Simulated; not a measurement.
# C2Rb2Pd, a composed functional: a self-consistent calculation at fixed positions

Program: an electronic-structure code (development build), plane waves with its own PAW datasets. The cell is strained, with displaced atoms. It was generated, and needn't be a real material.

## Input

Lengths are in Å, energies in eV and positions fractional. Keys for the starting density, mixing and convergence are left out.

```yaml
crystal:
  lattice:
    - [2.676884, 4.564153, -0.090148]
    - [-2.782457, 4.625106, -0.027856]
    - [-0.061486, -0.067248, 5.45247]
  atoms:
    - { symbol: C, position: [0.049894, 0.985294, 0.393201] }
    - { symbol: C, position: [0.994508, 0.007949, 0.609165] }
    - { symbol: Rb, position: [0.341051, 0.298633, 0.285771] }
    - { symbol: Rb, position: [0.665634, 0.662726, 0.737992] }
    - { symbol: Pd, position: [0.991725, 0.010718, 0.019949] }
kpoints:
  mp_grid: { grid: [2, 2, 2], shift: [0, 0, 0] }
magnetization:
  spin_polarized: false
scf:
  occupations: { method: fermi_dirac, width: 0.015 }
hamiltonian:
  pseudopotentials: { kind: paw }
  xc: { preset: r2scan0, exx: 0.275 }
basis:
  ecutwfc: 500
```

## Result

The hybrid ran on the mesh above. Its free energy and density were then corrected to a 4×4×4 mesh, by adding the change that an r2SCAN run showed between the two meshes.

- Free energy: -14042.8427 eV per cell, -2808.5685 eV per atom (its zero depends on the PAW datasets)
- Valence electrons: 44
- k-points at the start of the run: 8
- Spin: not polarised

Electrons near each atom are the smooth valence density's integral over a sphere (radii in Å: C 1.06, Rb 1.40, Pd 1.40). The spheres may overlap, only waves up to 11 Å⁻¹ are summed, and the values aren't ionic charges.

| Atom | Electrons |
|---|---|
| C 1 | 4.38 |
| C 2 | 4.29 |
| Rb 3 | 7.47 |
| Rb 4 | 7.46 |
| Pd 5 | 17.43 |

Long-wave Fourier components of the smooth valence density, as its integral over the cell times exp(-iG·r), in electrons:

| h k l | d, Å | Re | Im |
|---|---|---|---|
| 0 0 1 | 5.450 | 8.20 | -1.79 |
| 0 1 0 | 4.740 | 16.6 | -1.50 |
| 1 0 0 | 4.645 | 15.0 | 0.01 |
| 1 1 0 | 4.593 | 14.7 | -1.70 |
| 1 0 -1 | 3.593 | 18.8 | 3.32 |
| 0 1 1 | 3.589 | 0.38 | -2.98 |
| 0 1 -1 | 3.564 | 18.2 | 2.52 |
| 1 1 -1 | 3.557 | 1.83 | 0.59 |
| 1 0 1 | 3.480 | 0.70 | 0.48 |
| 1 1 1 | 3.469 | 17.3 | -1.04 |
| 1 -1 0 | 2.729 | 21.7 | -0.38 |
| 0 0 2 | 2.725 | 4.54 | -1.70 |
| 1 2 0 | 2.697 | 21.5 | 0.26 |
| 2 1 0 | 2.644 | 21.0 | -0.05 |

This state isn't known to be the ground state.
